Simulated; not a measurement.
# Rb2F6Ge, r2SCAN: a self-consistent calculation at fixed positions

Program: an electronic-structure code (development build), plane waves with its own PAW datasets. The cell is strained, with displaced atoms. It was generated, and needn't be a real material.

## Input

Lengths are in Å, energies in eV and positions fractional. Keys for the starting density, mixing and convergence are left out.

```yaml
crystal:
  lattice:
    - [5.719301, -0.087078, -0.090958]
    - [-2.935062, 5.088755, -0.004197]
    - [-0.07486, -0.047209, 4.729135]
  atoms:
    - { symbol: Rb, position: [0.319397, 0.670115, 0.675538], spin: 0.1111 }
    - { symbol: Rb, position: [0.634827, 0.305012, 0.259497], spin: 0.1111 }
    - { symbol: F, position: [0.143569, 0.853217, 0.208957], spin: 0.1111 }
    - { symbol: F, position: [0.139825, 0.2947, 0.204521], spin: 0.1111 }
    - { symbol: F, position: [0.707832, 0.879501, 0.217342], spin: 0.1111 }
    - { symbol: F, position: [0.842905, 0.145931, 0.770803], spin: 0.1111 }
    - { symbol: F, position: [0.272172, 0.128875, 0.794551], spin: 0.1111 }
    - { symbol: F, position: [0.859791, 0.703326, 0.781769], spin: 0.1111 }
    - { symbol: Ge, position: [0.9772, 0.970617, 0.030729], spin: 0.1111 }
kpoints:
  mp_grid: { grid: [4, 4, 4], shift: [0.0, 0.5, 0.5] }
magnetization:
  spin_polarized: true
scf:
  occupations: { method: fermi_dirac, width: 0.0281 }
hamiltonian:
  pseudopotentials: { kind: paw }
  xc: r2scan
basis:
  ecutwfc: 500
total_charge: 1.0
```

## Result

- Free energy: -15727.5438 eV per cell, -1747.5049 eV per atom (its zero depends on the PAW datasets)
- Energy extrapolated to zero smearing: -15727.5371 eV per cell
- Valence electrons: 73
- k-points at the start of the run: 32
- Spin: collinear
- Total spin moment of the cell: about 1.0 μB

Electrons near each atom are the smooth valence density's integral over a sphere (radii in Å: Rb 1.40, F 0.96, Ge 1.40). The spheres may overlap, only waves up to 11 Å⁻¹ are summed, and the values aren't ionic charges. The spin moments are the program's own, from other spheres that don't overlap.

| Atom | Electrons | Spin moment, μB |
|---|---|---|
| Rb 1 | 7.44 | 0.00 |
| Rb 2 | 7.46 | 0.00 |
| F 3 | 6.86 | 0.03 |
| F 4 | 6.69 | 0.18 |
| F 5 | 6.85 | 0.02 |
| F 6 | 6.57 | 0.34 |
| F 7 | 6.64 | 0.26 |
| F 8 | 6.72 | 0.12 |
| Ge 9 | 15.99 | 0.00 |

Long-wave Fourier components of the smooth valence density, as its integral over the cell times exp(-iG·r), in electrons:

| h k l | d, Å | Re | Im |
|---|---|---|---|
| 0 1 0 | 5.043 | 19.3 | 1.53 |
| 1 -1 0 | 5.039 | 15.1 | -0.53 |
| 1 0 0 | 4.908 | 17.5 | 0.77 |
| 0 0 1 | 4.727 | 16.5 | -2.73 |
| 0 1 -1 | 3.485 | 15.4 | 2.63 |
| 1 -1 -1 | 3.479 | 13.9 | -0.66 |
| 1 0 -1 | 3.470 | 12.4 | 1.91 |
| 1 -1 1 | 3.417 | 13.7 | -4.30 |
| 0 1 1 | 3.414 | 11.5 | -2.74 |
| 1 0 1 | 3.342 | 14.1 | 1.67 |
| 1 -2 0 | 2.937 | 7.24 | -1.27 |
| 1 1 0 | 2.860 | 8.18 | 4.78 |
| 2 -1 0 | 2.858 | 7.56 | 0.17 |
| 0 2 0 | 2.521 | -7.00 | 2.44 |

This state isn't known to be the ground state.
